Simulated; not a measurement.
# C4Pt2Rb4, PBE: a self-consistent calculation at fixed positions

Program: an electronic-structure code (development build), plane waves with its own PAW datasets. The cell is strained, with displaced atoms. It was generated, and needn't be a real material.

## Input

Lengths are in Å, energies in eV and positions fractional. Keys for the starting density, mixing and convergence are left out.

```yaml
crystal:
  lattice:
    - [5.627753, 0.032285, 0.152818]
    - [-2.785917, 4.7538, -0.093894]
    - [0.297422, -0.039293, 10.379644]
  atoms:
    - { symbol: C, position: [0.008194, 0.009879, 0.181952] }
    - { symbol: C, position: [0.00536, 0.995053, 0.692457] }
    - { symbol: C, position: [0.992956, 0.988503, 0.306071] }
    - { symbol: C, position: [0.004585, 0.999011, 0.816998] }
    - { symbol: Pt, position: [0.982175, 0.983557, 0.002633] }
    - { symbol: Pt, position: [0.985776, 0.990185, 0.494394] }
    - { symbol: Rb, position: [0.326795, 0.650832, 0.140605] }
    - { symbol: Rb, position: [0.351018, 0.66851, 0.635407] }
    - { symbol: Rb, position: [0.661963, 0.316266, 0.36574] }
    - { symbol: Rb, position: [0.668942, 0.330506, 0.860176] }
kpoints:
  mp_grid: { grid: [4, 4, 2], shift: [0.5, 0.0, 0.5] }
magnetization:
  spin_polarized: false
scf:
  occupations: { method: fermi_dirac }
  lower_state_search: "off"
hamiltonian:
  pseudopotentials: { kind: paw }
  xc: pbe
basis:
  ecutwfc: 420
```

## Result

- Free energy: -39119.6419 eV per cell, -3911.9642 eV per atom (its zero depends on the PAW datasets)
- Energy extrapolated to zero smearing: -39119.6418 eV per cell
- Valence electrons: 88
- k-points at the start of the run: 16
- Spin: not polarised

Electrons near each atom are the smooth valence density's integral over a sphere (radii in Å: C 1.06, Pt 1.40, Rb 1.40). The spheres may overlap, only waves up to 11 Å⁻¹ are summed, and the values aren't ionic charges.

| Atom | Electrons |
|---|---|
| C 1 | 4.38 |
| C 2 | 4.19 |
| C 3 | 4.27 |
| C 4 | 4.31 |
| Pt 5 | 17.44 |
| Pt 6 | 17.19 |
| Rb 7 | 7.46 |
| Rb 8 | 7.46 |
| Rb 9 | 7.46 |
| Rb 10 | 7.46 |

Long-wave Fourier components of the smooth valence density, as its integral over the cell times exp(-iG·r), in electrons:

| h k l | d, Å | Re | Im |
|---|---|---|---|
| 0 0 1 | 10.367 | 0.06 | -0.88 |
| 0 0 2 | 5.184 | 16.6 | 0.51 |
| 1 0 0 | 4.868 | 29.7 | 2.99 |
| 1 -1 0 | 4.818 | 30.5 | 0.99 |
| 0 1 0 | 4.770 | 30.2 | 1.93 |
| 1 0 1 | 4.484 | 0.71 | -1.18 |
| 1 -1 1 | 4.458 | 1.08 | -0.79 |
| 0 1 -1 | 4.346 | 0.06 | 0.99 |
| 1 0 -1 | 4.333 | 1.60 | 1.10 |
| 0 1 1 | 4.320 | -0.41 | -0.29 |
| 1 -1 -1 | 4.285 | 0.03 | 0.04 |
| 1 0 2 | 3.630 | 1.25 | 3.39 |
| 1 -1 2 | 3.624 | 36.6 | -0.27 |
| 0 1 -2 | 3.524 | 1.49 | 0.61 |

This state isn't known to be the ground state.
